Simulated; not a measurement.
# CuAg2I4, BLYP: a self-consistent calculation at fixed positions

Program: an electronic-structure code (development build), plane waves with its own PAW datasets. The cell is a crystal's, with a point defect. It was generated, and needn't be a real material.

## Input

Lengths are in Å, energies in eV and positions fractional. Keys for the starting density, mixing and convergence are left out.

```yaml
crystal:
  lattice:
    - [-0.117017, 6.376356, -0.022674]
    - [6.257523, -0.117017, -0.129774]
    - [3.200016, 3.152342, -6.322009]
  atoms:
    - { symbol: Cu, position: [0.006791, 0.998997, 0.99856] }
    - { symbol: Ag, position: [0.498091, 0.491383, 0.005391] }
    - { symbol: I, position: [0.373987, 0.396264, 0.732994] }
    - { symbol: I, position: [0.616154, 0.109993, 0.26069] }
    - { symbol: I, position: [0.886597, 0.876698, 0.735917] }
    - { symbol: I, position: [0.128091, 0.621928, 0.263957] }
    - { symbol: Ag, position: [0.756497, 0.247355, 0.499834] }
kpoints:
  mp_grid: { grid: [3, 4, 3], shift: [0.0, 0.5, 0.5] }
magnetization:
  spin_polarized: false
scf:
  occupations: { method: methfessel_paxton, width: 0.0288 }
  lower_state_search: "off"
hamiltonian:
  pseudopotentials: { kind: paw }
  xc: blyp
total_charge: 1
basis:
  ecutwfc: 420
```

## Result

- Free energy: -51975.7961 eV per cell, -7425.1137 eV per atom (its zero depends on the PAW datasets)
- Energy extrapolated to zero smearing: -51975.7960 eV per cell
- Valence electrons: 124
- k-points at the start of the run: 18
- Spin: not polarised

Electrons near each atom are the smooth valence density's integral over a sphere (radii in Å: Cu 1.40, Ag 1.40, I 1.40). The spheres may overlap, only waves up to 11 Å⁻¹ are summed, and the values aren't ionic charges.

| Atom | Electrons |
|---|---|
| Cu 1 | 18.08 |
| Ag 2 | 17.96 |
| I 3 | 15.00 |
| I 4 | 14.99 |
| I 5 | 15.01 |
| I 6 | 15.02 |
| Ag 7 | 18.03 |

Long-wave Fourier components of the smooth valence density, as its integral over the cell times exp(-iG·r), in electrons:

| h k l | d, Å | Re | Im |
|---|---|---|---|
| 0 0 1 | 6.242 | 12.5 | -0.48 |
| 1 0 1 | 5.695 | 0.03 | -14.8 |
| 0 1 1 | 5.684 | 0.31 | 14.5 |
| 1 0 0 | 5.657 | 1.40 | 14.1 |
| 0 1 0 | 5.498 | 0.59 | -15.2 |
| 1 -1 0 | 4.548 | 16.4 | 1.46 |
| 1 1 1 | 4.381 | 16.3 | 0.53 |
| 1 -1 -1 | 3.719 | 43.9 | -49.0 |
| 1 1 2 | 3.647 | 44.3 | -47.0 |
| 1 -1 1 | 3.634 | 43.5 | 43.5 |
| 0 1 2 | 3.532 | 1.52 | -14.7 |
| 1 1 0 | 3.529 | 44.0 | 45.4 |
| 1 0 2 | 3.498 | 2.06 | 15.7 |
| 1 0 -1 | 3.471 | 0.87 | -16.0 |

This state isn't known to be the ground state.
